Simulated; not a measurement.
# Hf2Fe4, PBE: a self-consistent calculation at fixed positions

Program: an electronic-structure code (development build), plane waves with its own PAW datasets. The cell is a known structure type with other elements put in, then strained and with its atoms displaced. It was generated, and needn't be a real material.

## Input

Lengths are in Å, energies in eV and positions fractional. Keys for the starting density, mixing and convergence are left out.

```yaml
crystal:
  lattice:
    - [0.025831, 3.635786, 3.653343]
    - [3.69345, 0.158025, 3.521149]
    - [3.862392, 3.672534, -0.010917]
  atoms:
    - { symbol: Hf, position: [0.93464, 0.070856, 0.017043] }
    - { symbol: Hf, position: [0.260793, 0.232643, 0.255824] }
    - { symbol: Fe, position: [0.63548, 0.6218, 0.587519] }
    - { symbol: Fe, position: [0.122523, 0.634982, 0.647742] }
    - { symbol: Fe, position: [0.623455, 0.607079, 0.1322] }
    - { symbol: Fe, position: [0.628572, 0.129746, 0.611902] }
kpoints:
  mp_grid: { grid: [4, 5, 4], shift: [0.0, 0.0, 0.5] }
magnetization:
  spin_polarized: true
  magnetic_field: 4.62
scf:
  occupations: { method: fermi_dirac }
hamiltonian:
  pseudopotentials: { kind: paw }
  xc: pbe
basis:
  ecutwfc: 420
```

## Result

- Free energy: -49365.3362 eV per cell, -8227.5560 eV per atom (its zero depends on the PAW datasets)
- Energy extrapolated to zero smearing: -49365.2549 eV per cell
- Valence electrons: 116
- k-points at the start of the run: 40
- Spin: collinear
- Total spin moment of the cell: about 6.9 μB

Electrons near each atom are the smooth valence density's integral over a sphere (radii in Å: Hf 1.40, Fe 1.40). The spheres may overlap, only waves up to 11 Å⁻¹ are summed, and the values aren't ionic charges. The spin moments are the program's own, from other spheres that don't overlap.

| Atom | Electrons | Spin moment, μB |
|---|---|---|
| Hf 1 | 23.98 | -0.30 |
| Hf 2 | 23.92 | -0.36 |
| Fe 3 | 15.76 | 2.01 |
| Fe 4 | 15.68 | 2.23 |
| Fe 5 | 15.76 | 2.02 |
| Fe 6 | 15.76 | 2.14 |

Long-wave Fourier components of the smooth valence density, as its integral over the cell times exp(-iG·r), in electrons:

| h k l | d, Å | Re | Im |
|---|---|---|---|
| 0 0 1 | 4.280 | -0.67 | -6.60 |
| 1 1 1 | 4.271 | -0.93 | 1.55 |
| 1 0 0 | 4.231 | -0.36 | 7.39 |
| 0 1 0 | 4.029 | 1.16 | -11.5 |
| 0 1 1 | 3.759 | -3.83 | -11.2 |
| 1 1 0 | 3.589 | 2.23 | -1.41 |
| 1 0 1 | 3.570 | 4.16 | 7.88 |
| 1 1 2 | 2.661 | 31.6 | -11.4 |
| 1 0 -1 | 2.650 | 29.2 | 0.87 |
| 2 1 1 | 2.577 | 30.6 | 4.62 |
| 1 2 1 | 2.545 | 27.7 | -9.51 |
| 1 -1 0 | 2.521 | 24.9 | 6.01 |
| 0 1 -1 | 2.487 | 29.0 | -4.63 |
| 0 1 2 | 2.299 | 22.7 | 17.8 |

This state isn't known to be the ground state.
